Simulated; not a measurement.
# CuRbNa2O2, a composed functional: a self-consistent calculation at fixed positions

Program: an electronic-structure code (development build), plane waves with its own PAW datasets. The cell is a known structure type with other elements put in, at an estimated volume. It was generated, and needn't be a real material.

## Input

Lengths are in Å, energies in eV and positions fractional. Keys for the starting density, mixing and convergence are left out.

```yaml
crystal:
  lattice:
    - [0.0, 4.458614, 0.0]
    - [4.458614, 0.0, 0.0]
    - [2.229307, 2.229307, -5.611135]
  atoms:
    - { symbol: Cu, position: [0.0, 0.0, 0.0], spin: 1.0 }
    - { symbol: Rb, position: [0.581, 0.581, 0.838] }
    - { symbol: Na, position: [0.266, 0.766, 0.468] }
    - { symbol: Na, position: [0.766, 0.266, 0.468] }
    - { symbol: O, position: [0.833, 0.833, 0.334] }
    - { symbol: O, position: [0.159, 0.159, 0.682] }
kpoints:
  mp_grid: { grid: [3, 3, 2], shift: [0, 0, 0] }
magnetization:
  spin_polarized: true
scf:
  occupations: { method: fermi_dirac, width: 0.126 }
hamiltonian:
  pseudopotentials: { kind: paw }
  xc:
    exchange: pbe
    correlation: pbe
    exx: { coeff: 0.495, omega: 0.102 }
basis:
  ecutwfc: 420
```

## Result

The hybrid ran on the mesh above. Its free energy and density were then corrected to a 4×4×3 mesh, by adding the change that a PBE run showed between the two meshes.

- Free energy: -14004.6105 eV per cell, -2334.1018 eV per atom (its zero depends on the PAW datasets)
- Valence electrons: 58
- k-points at the start of the run: 8
- Spin: collinear, with every site's spin moment under 0.01 μB

Electrons near each atom are the smooth valence density's integral over a sphere (radii in Å: Cu 1.40, Rb 1.40, Na 1.40, O 0.95). The spheres may overlap, only waves up to 11 Å⁻¹ are summed, and the values aren't ionic charges.

| Atom | Electrons |
|---|---|
| Cu 1 | 19.18 |
| Rb 2 | 7.49 |
| Na 3 | 8.34 |
| Na 4 | 8.34 |
| O 5 | 5.67 |
| O 6 | 5.67 |

Long-wave Fourier components of the smooth valence density, as the integral over the cell of the density times exp(-iG·r), in electrons:

| h k l | d, Å | Re | Im |
|---|---|---|---|
| 0 0 1 | 5.611 | -0.05 | 2.95 |
| 0 1 0 | 4.144 | 17.1 | 2.97 |
| 0 1 1 | 4.144 | 17.1 | -2.97 |
| 1 0 0 | 4.144 | 17.1 | 2.97 |
| 1 0 1 | 4.144 | 17.1 | -2.97 |
| 1 1 1 | 3.153 | 15.3 | 0.00 |
| 1 -1 0 | 3.153 | 15.3 | 0.00 |
| 0 1 2 | 2.866 | 5.19 | -3.25 |
| 0 1 -1 | 2.866 | 5.19 | 3.25 |
| 1 0 2 | 2.866 | 5.19 | -3.25 |
| 1 0 -1 | 2.866 | 5.19 | 3.25 |
| 0 0 2 | 2.806 | 19.5 | 9.08 |
| 1 1 0 | 2.749 | 24.6 | -5.93 |
| 1 1 2 | 2.749 | 24.6 | 5.93 |

This state isn't known to be the ground state.
